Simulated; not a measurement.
# Cu4Tm3Ge4, PBE: a self-consistent calculation at fixed positions

Program: an electronic-structure code (development build), plane waves with its own PAW datasets. The cell matches entry 1533160 of the Crystallography Open Database, at 1.009 times its volume per atom.

## Input

Lengths are in Å, energies in eV and positions fractional. Keys for the starting density, mixing and convergence are left out.

```yaml
crystal:
  lattice:
    - [0.0, 0.0, 4.148561]
    - [0.0, -6.618262, 0.0]
    - [6.889882, 3.309131, -2.07428]
  atoms:
    - { symbol: Cu, position: [0.33, 0.1389, 0.66] }
    - { symbol: Cu, position: [0.67, 0.8611, 0.34] }
    - { symbol: Cu, position: [0.33, 0.5211, 0.66] }
    - { symbol: Cu, position: [0.67, 0.4789, 0.34] }
    - { symbol: Tm, position: [0.1294, 0.1294, 0.2588] }
    - { symbol: Tm, position: [0.8706, 0.8706, 0.7412] }
    - { symbol: Ge, position: [0.5, 0.8088, 0.0] }
    - { symbol: Ge, position: [0.5, 0.1912, 0.0] }
    - { symbol: Ge, position: [0.2156, 0.7156, 0.4312] }
    - { symbol: Ge, position: [0.7844, 0.2844, 0.5688] }
    - { symbol: Tm, position: [0.0, 0.5, 0.0] }
kpoints:
  mp_grid: { grid: [5, 3, 3], shift: [0.5, 0.0, 0.0] }
magnetization:
  spin_polarized: false
scf:
  occupations: { method: fermi_dirac }
  lower_state_search: "off"
hamiltonian:
  pseudopotentials: { kind: paw }
  xc: pbe
basis:
  ecutwfc: 420
```

## Result

- Free energy: -82420.4866 eV per cell, -7492.7715 eV per atom (its zero depends on the PAW datasets)
- Energy extrapolated to zero smearing: -82419.8830 eV per cell
- Valence electrons: 201
- k-points at the start of the run: 16
- Spin: not polarised

Electrons near each atom are the smooth valence density's integral over a sphere (radii in Å: Cu 1.40, Tm 1.40, Ge 1.40). The spheres may overlap, only waves up to 11 Å⁻¹ are summed, and the values aren't ionic charges.

| Atom | Electrons |
|---|---|
| Cu 1 | 18.75 |
| Cu 2 | 18.75 |
| Cu 3 | 18.75 |
| Cu 4 | 18.75 |
| Tm 5 | 20.96 |
| Tm 6 | 20.96 |
| Ge 7 | 13.22 |
| Ge 8 | 13.22 |
| Ge 9 | 13.25 |
| Ge 10 | 13.25 |
| Tm 11 | 20.88 |

Long-wave Fourier components of the smooth valence density, as its integral over the cell times exp(-iG·r), in electrons:

| h k l | d, Å | Re | Im |
|---|---|---|---|
| 0 0 1 | 6.890 | -17.4 | 0.00 |
| 0 1 0 | 5.966 | -0.90 | 0.00 |
| 0 1 -1 | 5.966 | -0.90 | 0.00 |
| 1 0 0 | 3.972 | -5.72 | 0.00 |
| 1 0 -1 | 3.972 | -5.72 | 0.00 |
| 0 1 -2 | 3.773 | -0.71 | 0.00 |
| 0 1 1 | 3.773 | -0.71 | 0.00 |
| 1 1 -1 | 3.515 | 10.9 | 0.00 |
| 1 -1 0 | 3.515 | 10.9 | 0.00 |
| 0 0 2 | 3.445 | -8.61 | 0.00 |
| 0 2 -1 | 3.309 | 10.3 | 0.00 |
| 1 1 0 | 3.131 | -18.6 | 0.00 |
| 1 1 -2 | 3.131 | -18.6 | 0.00 |
| 1 -1 1 | 3.131 | -18.6 | 0.00 |

This state isn't known to be the ground state.
